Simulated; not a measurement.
# Lu2H4Ag6Cl6, r2SCAN: a self-consistent calculation at fixed positions

Program: an electronic-structure code (development build), plane waves with its own PAW datasets. The cell is a stack of two films. It was generated, and needn't be a real material.

## Input

Lengths are in Å, energies in eV and positions fractional. Keys for the starting density, mixing and convergence are left out.

```yaml
crystal:
  lattice:
    - [5.38365, 0.054503, -0.014467]
    - [-0.03854, -3.706252, -0.016021]
    - [-0.046592, 0.07297, 16.973616]
  atoms:
    - { symbol: Lu, position: [0.096026, 0.032538, 0.043969] }
    - { symbol: Lu, position: [0.591288, 0.537737, 0.142495] }
    - { symbol: H, position: [0.333158, 0.539629, 0.049377] }
    - { symbol: H, position: [0.856058, 0.031127, 0.144428] }
    - { symbol: H, position: [0.853901, 0.513491, 0.045267] }
    - { symbol: H, position: [0.360732, 0.006747, 0.146956] }
    - { symbol: Ag, position: [0.748953, 0.79646, 0.283919] }
    - { symbol: Ag, position: [0.252967, 0.328362, 0.415256] }
    - { symbol: Ag, position: [0.74608, 0.81709, 0.532299] }
    - { symbol: Ag, position: [0.250346, 0.335875, 0.661468] }
    - { symbol: Ag, position: [0.719339, 0.802548, 0.788782] }
    - { symbol: Ag, position: [0.233419, 0.287973, 0.906562] }
    - { symbol: Cl, position: [0.245637, 0.802763, 0.287685] }
    - { symbol: Cl, position: [0.757785, 0.301271, 0.411911] }
    - { symbol: Cl, position: [0.251759, 0.807555, 0.530162] }
    - { symbol: Cl, position: [0.750491, 0.305826, 0.661085] }
    - { symbol: Cl, position: [0.247141, 0.807779, 0.784757] }
    - { symbol: Cl, position: [0.743763, 0.303733, 0.907963] }
kpoints:
  mp_grid: { grid: [4, 5, 1], shift: [0.5, 0.5, 0.5] }
magnetization:
  spin_polarized: false
scf:
  occupations: { method: fermi_dirac }
  lower_state_search: "off"
hamiltonian:
  pseudopotentials: { kind: paw }
  xc: r2scan
basis:
  ecutwfc: 500
```

## Result

- Free energy: -81684.8713 eV per cell, -4538.0484 eV per atom (its zero depends on the PAW datasets)
- Energy extrapolated to zero smearing: -81684.8210 eV per cell
- Valence electrons: 210
- k-points at the start of the run: 10
- Spin: not polarised

Electrons near each atom are the smooth valence density's integral over a sphere (radii in Å: Lu 1.40, H 0.66, Ag 1.40, Cl 1.28). The spheres may overlap, only waves up to 11 Å⁻¹ are summed, and the values aren't ionic charges.

| Atom | Electrons |
|---|---|
| Lu 1 | 22.81 |
| Lu 2 | 22.80 |
| H 3 | 0.68 |
| H 4 | 0.66 |
| H 5 | 0.68 |
| H 6 | 0.68 |
| Ag 7 | 17.95 |
| Ag 8 | 17.90 |
| Ag 9 | 17.87 |
| Ag 10 | 17.86 |
| Ag 11 | 17.89 |
| Ag 12 | 18.01 |
| Cl 13 | 6.19 |
| Cl 14 | 6.24 |
| Cl 15 | 6.24 |
| Cl 16 | 6.22 |
| Cl 17 | 6.25 |
| Cl 18 | 6.21 |

Long-wave Fourier components of the smooth valence density, as its integral over the cell times exp(-iG·r), in electrons:

| h k l | d, Å | Re | Im |
|---|---|---|---|
| 0 0 1 | 16.973 | 3.34 | -0.38 |
| 0 0 2 | 8.486 | 5.03 | -4.20 |
| 0 0 3 | 5.658 | -5.67 | -12.6 |
| 1 0 0 | 5.383 | -2.30 | -0.82 |
| 1 0 -1 | 5.139 | -6.77 | -15.2 |
| 1 0 1 | 5.123 | 20.3 | -1.36 |
| 1 0 -2 | 4.557 | 11.7 | -34.0 |
| 1 0 2 | 4.534 | 30.1 | -17.8 |
| 0 0 4 | 4.243 | -8.65 | -9.07 |
| 1 0 -3 | 3.911 | 37.6 | -32.8 |
| 1 0 3 | 3.889 | 17.5 | -35.7 |
| 0 1 0 | 3.706 | -2.56 | 2.13 |
| 0 1 -1 | 3.627 | -8.02 | -13.7 |
| 0 1 1 | 3.614 | 20.8 | -4.65 |

This state isn't known to be the ground state.
